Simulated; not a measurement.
# La4Sn10, PBE: a self-consistent calculation at fixed positions

Program: an electronic-structure code (development build), plane waves with its own PAW datasets. The cell is strained, with displaced atoms. It was generated, and needn't be a real material.

## Input

Lengths are in Å, energies in eV and positions fractional. Keys for the starting density, mixing and convergence are left out.

```yaml
crystal:
  lattice:
    - [4.647243, 0.011338, 0.040452]
    - [2.279702, -17.733922, 0.081962]
    - [-0.041038, 0.016169, -4.675167]
  atoms:
    - { symbol: La, position: [0.438071, 0.14706, 0.990267] }
    - { symbol: La, position: [0.525502, 0.865771, 0.029012] }
    - { symbol: La, position: [0.305122, 0.400798, 0.015449] }
    - { symbol: La, position: [0.712468, 0.599017, 0.025339] }
    - { symbol: Sn, position: [0.00791, 0.0068, 0.013925] }
    - { symbol: Sn, position: [0.437686, 0.001156, 0.504882] }
    - { symbol: Sn, position: [0.153688, 0.721066, 0.99261] }
    - { symbol: Sn, position: [0.881293, 0.280398, 0.020078] }
    - { symbol: Sn, position: [0.363384, 0.2804, 0.518422] }
    - { symbol: Sn, position: [0.676948, 0.714035, 0.457476] }
    - { symbol: Sn, position: [0.10533, 0.860375, 0.483508] }
    - { symbol: Sn, position: [0.89695, 0.149873, 0.472459] }
    - { symbol: Sn, position: [0.209091, 0.560093, 0.489961] }
    - { symbol: Sn, position: [0.784683, 0.451571, 0.48686] }
kpoints:
  mp_grid: { grid: [4, 1, 4], shift: [0.5, 0.5, 0.0] }
magnetization:
  spin_polarized: false
scf:
  occupations: { method: fermi_dirac }
  lower_state_search: "off"
hamiltonian:
  pseudopotentials: { kind: paw }
  xc: pbe
basis:
  ecutwfc: 420
```

## Result

- Free energy: -85249.6923 eV per cell, -6089.2637 eV per atom (its zero depends on the PAW datasets)
- Energy extrapolated to zero smearing: -85249.5812 eV per cell
- Valence electrons: 184
- k-points at the start of the run: 8
- Spin: not polarised

Electrons near each atom are the smooth valence density's integral over a sphere (radii in Å: La 1.40, Sn 1.40). The spheres may overlap, only waves up to 11 Å⁻¹ are summed, and the values aren't ionic charges.

| Atom | Electrons |
|---|---|
| La 1 | 8.30 |
| La 2 | 8.31 |
| La 3 | 8.28 |
| La 4 | 8.34 |
| Sn 5 | 12.23 |
| Sn 6 | 12.23 |
| Sn 7 | 12.25 |
| Sn 8 | 12.29 |
| Sn 9 | 12.29 |
| Sn 10 | 12.28 |
| Sn 11 | 12.27 |
| Sn 12 | 12.26 |
| Sn 13 | 12.27 |
| Sn 14 | 12.27 |

Long-wave Fourier components of the smooth valence density, as the integral over the cell of the density times exp(-iG·r), in electrons:

| h k l | d, Å | Re | Im |
|---|---|---|---|
| 0 1 0 | 17.739 | 3.86 | -0.91 |
| 0 2 0 | 8.870 | -5.86 | -2.66 |
| 0 3 0 | 5.913 | 6.70 | 4.01 |
| 0 0 1 | 4.675 | -15.4 | -10.3 |
| 1 0 0 | 4.610 | 8.19 | -6.00 |
| 1 1 0 | 4.604 | 6.48 | -6.39 |
| 0 1 -1 | 4.528 | 2.07 | -1.26 |
| 0 1 1 | 4.513 | 8.04 | -0.28 |
| 0 4 0 | 4.435 | 13.9 | 2.30 |
| 1 -1 0 | 4.332 | -4.15 | -7.09 |
| 1 2 0 | 4.317 | 8.66 | -5.32 |
| 0 2 -1 | 4.147 | -9.60 | 0.23 |
| 0 2 1 | 4.123 | -10.6 | 1.43 |
| 1 -2 0 | 3.896 | -8.72 | -1.12 |

This state isn't known to be the ground state.
